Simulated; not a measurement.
# S4Li2Nb2, HSE06: a self-consistent calculation at fixed positions

Program: an electronic-structure code (development build), plane waves with its own PAW datasets. The cell is strained, with displaced atoms. It was generated, and needn't be a real material.

## Input

Lengths are in Å, energies in eV and positions fractional. Keys for the starting density, mixing and convergence are left out.

```yaml
crystal:
  lattice:
    - [1.648109, 2.989326, -0.006669]
    - [-1.852845, 3.107531, -0.019284]
    - [0.048853, -0.058029, 12.524724]
  atoms:
    - { symbol: S, position: [0.324998, 0.353099, 0.133732] }
    - { symbol: S, position: [0.645339, 0.682403, 0.636629] }
    - { symbol: S, position: [0.339046, 0.331098, 0.3753] }
    - { symbol: S, position: [0.692743, 0.643428, 0.865335] }
    - { symbol: Li, position: [0.002379, 0.018002, 0.004725] }
    - { symbol: Li, position: [0.972454, 0.014494, 0.505244] }
    - { symbol: Nb, position: [0.950301, 0.031239, 0.254552] }
    - { symbol: Nb, position: [0.937591, 0.044114, 0.753171] }
kpoints:
  mp_grid: { grid: [4, 4, 1], shift: [0, 0, 0] }
magnetization:
  spin_polarized: false
scf:
  occupations: { method: fermi_dirac }
hamiltonian:
  pseudopotentials: { kind: paw }
  xc: hse06
basis:
  ecutwfc: 420
```

## Result

The hybrid ran on the mesh above. Its free energy and density were then corrected to a 6×6×2 mesh, by adding the change that a PBE run showed between the two meshes.

- Free energy: -13138.6943 eV per cell, -1642.3368 eV per atom (its zero depends on the PAW datasets)
- Valence electrons: 56
- k-points at the start of the run: 10
- Spin: not polarised

Electrons near each atom are the smooth valence density's integral over a sphere (radii in Å: S 1.32, Li 1.40, Nb 1.40). The spheres may overlap, only waves up to 11 Å⁻¹ are summed, and the values aren't ionic charges.

| Atom | Electrons |
|---|---|
| S 1 | 5.53 |
| S 2 | 5.55 |
| S 3 | 5.54 |
| S 4 | 5.59 |
| Li 5 | 2.71 |
| Li 6 | 2.77 |
| Nb 7 | 11.36 |
| Nb 8 | 11.45 |

Long-wave Fourier components of the smooth valence density, as the integral over the cell of the density times exp(-iG·r), in electrons:

| h k l | d, Å | Re | Im |
|---|---|---|---|
| 0 0 1 | 12.524 | -0.29 | 0.33 |
| 0 0 2 | 6.262 | -18.6 | 0.79 |
| 0 0 3 | 4.175 | -0.13 | -0.73 |
| 0 0 4 | 3.131 | 6.63 | -1.06 |
| 0 1 0 | 3.123 | 11.4 | -3.60 |
| 1 1 0 | 3.043 | 12.1 | 1.55 |
| 0 1 -1 | 3.038 | 5.58 | 0.06 |
| 0 1 1 | 3.022 | -6.76 | -0.09 |
| 1 1 -1 | 2.963 | -6.75 | -0.26 |
| 1 1 1 | 2.951 | 6.63 | -0.60 |
| 1 0 0 | 2.946 | 11.0 | 4.84 |
| 1 0 1 | 2.869 | -6.12 | -0.20 |
| 1 0 -1 | 2.867 | 7.24 | 0.04 |
| 0 1 -2 | 2.807 | -8.68 | 2.11 |

This state isn't known to be the ground state.
